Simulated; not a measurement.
# S8CuFeCs4, r2SCAN: a self-consistent calculation at fixed positions

Program: an electronic-structure code (development build), plane waves with its own PAW datasets. The cell is a known structure type with other elements put in, at an estimated volume. It was generated, and needn't be a real material.

## Input

Lengths are in Å, energies in eV and positions fractional. Keys for the starting density, mixing and convergence are left out.

```yaml
crystal:
  lattice:
    - [0.0, 5.769812, 5.769812]
    - [5.769812, 0.0, 5.769812]
    - [5.769812, 5.769812, 0.0]
  atoms:
    - { symbol: S, position: [0.6148, 0.6148, 0.6148] }
    - { symbol: S, position: [0.1556, 0.6148, 0.6148] }
    - { symbol: S, position: [0.6148, 0.6148, 0.1556] }
    - { symbol: S, position: [0.6148, 0.1556, 0.6148] }
    - { symbol: S, position: [0.1317, 0.1317, 0.1317] }
    - { symbol: S, position: [0.6049, 0.1317, 0.1317] }
    - { symbol: S, position: [0.1317, 0.1317, 0.6049] }
    - { symbol: S, position: [0.1317, 0.6049, 0.1317] }
    - { symbol: Cu, position: [0.75, 0.75, 0.75] }
    - { symbol: Fe, position: [0.0, 0.0, 0.0] }
    - { symbol: Cs, position: [0.3749, 0.3749, 0.3749] }
    - { symbol: Cs, position: [0.8753, 0.3749, 0.3749] }
    - { symbol: Cs, position: [0.3749, 0.3749, 0.8753] }
    - { symbol: Cs, position: [0.3749, 0.8753, 0.3749] }
kpoints:
  mp_grid: { grid: [3, 3, 3], shift: [0.0, 0.0, 0.0] }
magnetization:
  spin_polarized: false
scf:
  occupations: { method: fermi_dirac }
  lower_state_search: "off"
hamiltonian:
  pseudopotentials: { kind: paw }
  xc: r2scan
basis:
  ecutwfc: 500
```

## Result

- Free energy: -41092.4304 eV per cell, -2935.1736 eV per atom (its zero depends on the PAW datasets)
- Energy extrapolated to zero smearing: -41092.0705 eV per cell
- Valence electrons: 119
- k-points at the start of the run: 4
- Spin: not polarised

Electrons near each atom are the smooth valence density's integral over a sphere (radii in Å: S 1.32, Cu 1.40, Fe 1.40, Cs 1.40). The spheres may overlap, only waves up to 11 Å⁻¹ are summed, and the values aren't ionic charges.

| Atom | Electrons |
|---|---|
| S 1 | 5.19 |
| S 2 | 5.19 |
| S 3 | 5.19 |
| S 4 | 5.19 |
| S 5 | 5.17 |
| S 6 | 5.17 |
| S 7 | 5.17 |
| S 8 | 5.17 |
| Cu 9 | 17.88 |
| Fe 10 | 14.84 |
| Cs 11 | 6.84 |
| Cs 12 | 6.84 |
| Cs 13 | 6.84 |
| Cs 14 | 6.84 |

Long-wave Fourier components of the smooth valence density, as its integral over the cell times exp(-iG·r), in electrons:

| h k l | d, Å | Re | Im |
|---|---|---|---|
| 0 1 0 | 6.662 | 2.49 | 5.71 |
| 1 0 0 | 6.662 | 2.49 | 5.71 |
| 1 1 1 | 6.662 | 2.49 | -5.71 |
| 0 0 1 | 6.662 | 2.49 | 5.71 |
| 0 1 1 | 5.770 | -2.29 | 0.00 |
| 1 0 1 | 5.770 | -2.29 | 0.00 |
| 1 1 0 | 5.770 | -2.29 | 0.00 |
| 1 2 1 | 4.080 | 29.4 | 0.00 |
| 2 1 1 | 4.080 | 29.4 | 0.00 |
| 0 1 -1 | 4.080 | 29.4 | 0.00 |
| 1 0 -1 | 4.080 | 29.4 | 0.00 |
| 1 1 2 | 4.080 | 29.4 | 0.00 |
| 1 -1 0 | 4.080 | 29.4 | 0.00 |
| 0 1 2 | 3.479 | 17.0 | -20.4 |

This state isn't known to be the ground state.
